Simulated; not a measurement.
# Tl4S4, r2SCAN: a self-consistent calculation at fixed positions

Program: an electronic-structure code (development build), plane waves with its own PAW datasets. The cell is a known structure type with other elements put in, at an estimated volume, with no exact symmetry. It was generated, and needn't be a real material.

## Input

Lengths are in Å, energies in eV and positions fractional. Keys for the starting density, mixing and convergence are left out.

```yaml
crystal:
  lattice:
    - [-3.82427192, 3.75951792, 3.33586908]
    - [3.78945973, -3.75689733, 3.29300874]
    - [3.84825102, 3.78087644, -3.33286869]
  atoms:
    - { symbol: Tl, position: [0.765769, 0.264958, 0.50465] }
    - { symbol: Tl, position: [0.257883, 0.738625, 0.507718] }
    - { symbol: Tl, position: [0.239915, 0.243825, 0.007498] }
    - { symbol: Tl, position: [0.748314, 0.750949, 0.995798] }
    - { symbol: S, position: [0.687469, 0.204801, 0.865137] }
    - { symbol: S, position: [0.214796, 0.350492, 0.516252] }
    - { symbol: S, position: [0.33116, 0.818962, 0.145899] }
    - { symbol: S, position: [0.805735, 0.669096, 0.478108] }
kpoints:
  mp_grid: { grid: [4, 4, 4], shift: [0.5, 0.0, 0.5] }
magnetization:
  spin_polarized: false
scf:
  occupations: { method: fermi_dirac, width: 0.0139 }
hamiltonian:
  pseudopotentials: { kind: paw }
  xc: r2scan
basis:
  ecutwfc: 500
```

## Result

- Free energy: -49459.6184 eV per cell, -6182.4523 eV per atom (its zero depends on the PAW datasets)
- Energy extrapolated to zero smearing: -49459.6184 eV per cell
- Valence electrons: 76
- k-points at the start of the run: 32
- Spin: not polarised

Electrons near each atom are the smooth valence density's integral over a sphere (radii in Å: Tl 1.40, S 1.32). The spheres may overlap, only waves up to 11 Å⁻¹ are summed, and the values aren't ionic charges.

| Atom | Electrons |
|---|---|
| Tl 1 | 11.34 |
| Tl 2 | 11.39 |
| Tl 3 | 11.20 |
| Tl 4 | 11.20 |
| S 5 | 5.25 |
| S 6 | 5.35 |
| S 7 | 5.25 |
| S 8 | 5.28 |

Long-wave Fourier components of the smooth valence density, as its integral over the cell times exp(-iG·r), in electrons:

| h k l | d, Å | Re | Im |
|---|---|---|---|
| 0 0 1 | 5.383 | -3.20 | 0.21 |
| 1 -1 0 | 5.349 | -2.99 | 1.53 |
| 1 0 -1 | 5.032 | 0.82 | 0.27 |
| 1 0 0 | 4.981 | -0.36 | 0.06 |
| 0 1 0 | 4.980 | -2.86 | 0.10 |
| 0 1 -1 | 4.976 | 2.43 | -0.06 |
| 1 -1 -1 | 3.819 | 24.9 | -0.05 |
| 1 -1 1 | 3.770 | 24.4 | -1.51 |
| 1 1 -1 | 3.314 | -17.9 | -1.74 |
| 1 0 -2 | 3.047 | 10.0 | -0.14 |
| 2 -1 -1 | 3.036 | -6.32 | 0.55 |
| 0 1 1 | 3.025 | 9.33 | -0.75 |
| 0 1 -2 | 3.022 | -7.12 | 0.15 |
| 1 0 1 | 3.013 | -6.39 | 0.55 |

This state isn't known to be the ground state.
